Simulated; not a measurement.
# CeYO3, r2SCAN with spin-orbit coupling: a self-consistent calculation at fixed positions

Program: an electronic-structure code (development build), plane waves with its own PAW datasets. The cell is a known structure type with other elements put in, at an estimated volume. It was generated, and needn't be a real material.

## Input

Lengths are in Å, energies in eV and positions fractional. Keys for the starting density, mixing and convergence are left out.

```yaml
crystal:
  lattice:
    - [4.265244, 0.0, 0.0]
    - [0.0, 4.265244, 0.0]
    - [0.0, 0.0, 4.265244]
  atoms:
    - { symbol: Ce, position: [0.0, 0.0, 0.0] }
    - { symbol: "Y", position: [0.5, 0.5, 0.5] }
    - { symbol: O, position: [0.5, 0.5, 0.0] }
    - { symbol: O, position: [0.0, 0.5, 0.5] }
    - { symbol: O, position: [0.5, 0.0, 0.5] }
kpoints:
  mp_grid: { grid: [4, 4, 4], shift: [0.0, 0.0, 0.0] }
magnetization:
  noncollinear: true
  spin_orbit: true
scf:
  occupations: { method: fermi_dirac }
hamiltonian:
  pseudopotentials: { kind: paw_fr }
  xc: r2scan
basis:
  ecutwfc: 500
```

## Result

- Free energy: -12143.4018 eV per cell, -2428.6804 eV per atom (its zero depends on the PAW datasets)
- Energy extrapolated to zero smearing: -12143.2605 eV per cell
- Valence electrons: 41
- k-points at the start of the run: 10
- Spin: spinor wavefunctions, with every site's spin moment under 0.01 μB

Electrons near each atom are the smooth valence density's integral over a sphere (radii in Å: Ce 1.40, Y 1.40, O 0.95). The spheres may overlap, only waves up to 11 Å⁻¹ are summed, and the values aren't ionic charges.

| Atom | Electrons |
|---|---|
| Ce 1 | 9.00 |
| Y 2 | 9.57 |
| O 3 | 5.72 |
| O 4 | 5.72 |
| O 5 | 5.72 |

Long-wave Fourier components of the smooth valence density, as its integral over the cell times exp(-iG·r), in electrons:

| h k l | d, Å | Re | Im |
|---|---|---|---|
| 0 0 1 | 4.265 | -5.77 | 0.00 |
| 0 1 0 | 4.265 | -5.77 | 0.00 |
| 1 0 0 | 4.265 | -5.77 | 0.00 |
| 0 1 1 | 3.016 | 5.37 | 0.00 |
| 0 1 -1 | 3.016 | 5.37 | 0.00 |
| 1 0 1 | 3.016 | 5.37 | 0.00 |
| 1 0 -1 | 3.016 | 5.37 | 0.00 |
| 1 1 0 | 3.016 | 5.37 | 0.00 |
| 1 -1 0 | 3.016 | 5.37 | 0.00 |
| 1 1 1 | 2.462 | 10.7 | 0.00 |
| 1 1 -1 | 2.462 | 10.7 | 0.00 |
| 1 -1 1 | 2.462 | 10.7 | 0.00 |
| 1 -1 -1 | 2.462 | 10.7 | 0.00 |
| 0 0 2 | 2.133 | 15.3 | 0.00 |

A later search on this cell and these settings reached a state 91 meV per atom lower, so the state above isn't the ground state. An open f shell has many self-consistent states, and a run often ends in a higher one.
